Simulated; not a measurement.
# Ga2O2Cl2, PBE: a self-consistent calculation at fixed positions

Program: an electronic-structure code (development build), plane waves with its own PAW datasets. The cell is a known structure type with other elements put in, then strained and with its atoms displaced. It was generated, and needn't be a real material.

## Input

Lengths are in Å, energies in eV and positions fractional. Keys for the starting density, mixing and convergence are left out.

```yaml
crystal:
  lattice:
    - [3.644043, 0.025252, -0.011199]
    - [0.025182, 3.623011, 0.020664]
    - [-0.023729, 0.043903, 7.797565]
  atoms:
    - { symbol: Ga, position: [0.99382, 0.504792, 0.06952] }
    - { symbol: Ga, position: [0.500388, 0.007265, 0.927035] }
    - { symbol: O, position: [0.002617, 0.988634, 0.938103] }
    - { symbol: O, position: [0.50419, 0.515214, 0.066604] }
    - { symbol: Cl, position: [0.016149, 0.005978, 0.296911] }
    - { symbol: Cl, position: [0.492381, 0.496288, 0.705432] }
kpoints:
  mp_grid: { grid: [5, 5, 3], shift: [0.0, 0.0, 0.5] }
magnetization:
  spin_polarized: false
scf:
  occupations: { method: fermi_dirac }
  lower_state_search: "off"
hamiltonian:
  pseudopotentials: { kind: paw }
  xc: pbe
basis:
  ecutwfc: 420
```

## Result

- Free energy: -10861.7080 eV per cell, -1810.2847 eV per atom (its zero depends on the PAW datasets)
- Energy extrapolated to zero smearing: -10861.7080 eV per cell
- Valence electrons: 52
- k-points at the start of the run: 38
- Spin: not polarised

Electrons near each atom are the smooth valence density's integral over a sphere (radii in Å: Ga 1.40, O 0.95, Cl 1.28). The spheres may overlap, only waves up to 11 Å⁻¹ are summed, and the values aren't ionic charges.

| Atom | Electrons |
|---|---|
| Ga 1 | 12.93 |
| Ga 2 | 12.88 |
| O 3 | 5.84 |
| O 4 | 5.83 |
| Cl 5 | 6.20 |
| Cl 6 | 6.21 |

Long-wave Fourier components of the smooth valence density, as the integral over the cell of the density times exp(-iG·r), in electrons:

| h k l | d, Å | Re | Im |
|---|---|---|---|
| 0 0 1 | 7.797 | 28.5 | 0.08 |
| 0 0 2 | 3.898 | 11.6 | 0.20 |
| 1 0 0 | 3.644 | -0.02 | -0.19 |
| 0 1 0 | 3.623 | 0.01 | 0.40 |
| 1 0 -1 | 3.309 | 0.05 | 12.5 |
| 0 1 1 | 3.300 | 0.22 | 4.81 |
| 1 0 1 | 3.293 | 0.10 | -11.4 |
| 0 1 -1 | 3.271 | -0.40 | -3.48 |
| 1 0 -2 | 2.670 | 0.07 | 4.88 |
| 0 1 2 | 2.669 | 0.55 | 22.7 |
| 1 0 2 | 2.654 | 0.96 | -3.67 |
| 0 1 -2 | 2.639 | -0.67 | -21.4 |
| 0 0 3 | 2.599 | 10.7 | -0.09 |
| 1 1 0 | 2.587 | -2.94 | -0.13 |

This state isn't known to be the ground state.
